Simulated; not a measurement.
# TmH2HgPd, r2SCAN: a self-consistent calculation at fixed positions

Program: an electronic-structure code (development build), plane waves with its own PAW datasets. The cell is a stack of two films. It was generated, and needn't be a real material.

## Input

Lengths are in Å, energies in eV and positions fractional. Keys for the starting density, mixing and convergence are left out.

```yaml
crystal:
  lattice:
    - [3.353804, 0.020219, 0.023568]
    - [0.892242, -2.997983, -0.007152]
    - [0.051281, 0.031806, 7.328037]
  atoms:
    - { symbol: Tm, position: [0.564304, 0.7649, 0.215118], spin: 2.0 }
    - { symbol: H, position: [0.903111, 0.098787, 0.350899] }
    - { symbol: H, position: [0.251198, 0.410993, 0.114223] }
    - { symbol: Hg, position: [0.370851, 0.037271, 0.561643] }
    - { symbol: Pd, position: [0.837322, 0.562827, 0.81029], spin: 1.0 }
kpoints:
  mp_grid: { grid: [6, 6, 3], shift: [0.5, 0.0, 0.0] }
magnetization:
  spin_polarized: true
scf:
  occupations: { method: fermi_dirac }
hamiltonian:
  pseudopotentials: { kind: paw }
  xc: r2scan
basis:
  ecutwfc: 500
```

## Result

- Free energy: -33768.2525 eV per cell, -6753.6505 eV per atom (its zero depends on the PAW datasets)
- Energy extrapolated to zero smearing: -33768.2021 eV per cell
- Valence electrons: 63
- k-points at the start of the run: 54
- Spin: collinear
- Total spin moment of the cell: about 1.6 μB

Electrons near each atom are the smooth valence density's integral over a sphere (radii in Å: Tm 1.40, H 0.66, Hg 1.40, Pd 1.40). The spheres may overlap, only waves up to 11 Å⁻¹ are summed, and the values aren't ionic charges. The spin moments are the program's own, from other spheres that don't overlap.

| Atom | Electrons | Spin moment, μB |
|---|---|---|
| Tm 1 | 21.01 | 1.58 |
| H 2 | 0.70 | 0.00 |
| H 3 | 0.73 | 0.00 |
| Hg 4 | 18.73 | 0.00 |
| Pd 5 | 17.15 | 0.00 |

Long-wave Fourier components of the smooth valence density, as its integral over the cell times exp(-iG·r), in electrons:

| h k l | d, Å | Re | Im |
|---|---|---|---|
| 0 0 1 | 7.327 | -6.03 | 0.36 |
| 0 0 2 | 3.664 | -15.3 | -8.25 |
| 1 0 0 | 3.220 | -17.1 | 6.98 |
| 0 1 0 | 3.003 | 2.81 | 16.4 |
| 1 0 1 | 2.965 | 6.68 | 28.4 |
| 1 0 -1 | 2.931 | 6.61 | -3.45 |
| 0 1 -1 | 2.787 | -25.9 | 13.8 |
| 0 1 1 | 2.770 | -3.75 | 0.67 |
| 1 1 0 | 2.586 | -23.9 | -23.9 |
| 1 1 1 | 2.443 | -1.02 | -3.49 |
| 0 0 3 | 2.442 | -21.0 | 15.5 |
| 1 0 2 | 2.438 | -6.95 | -2.20 |
| 1 1 -1 | 2.435 | 7.02 | 5.20 |
| 1 0 -2 | 2.400 | 11.9 | -30.0 |

This state isn't known to be the ground state. An open f shell has many self-consistent states, and a run often ends in a higher one.
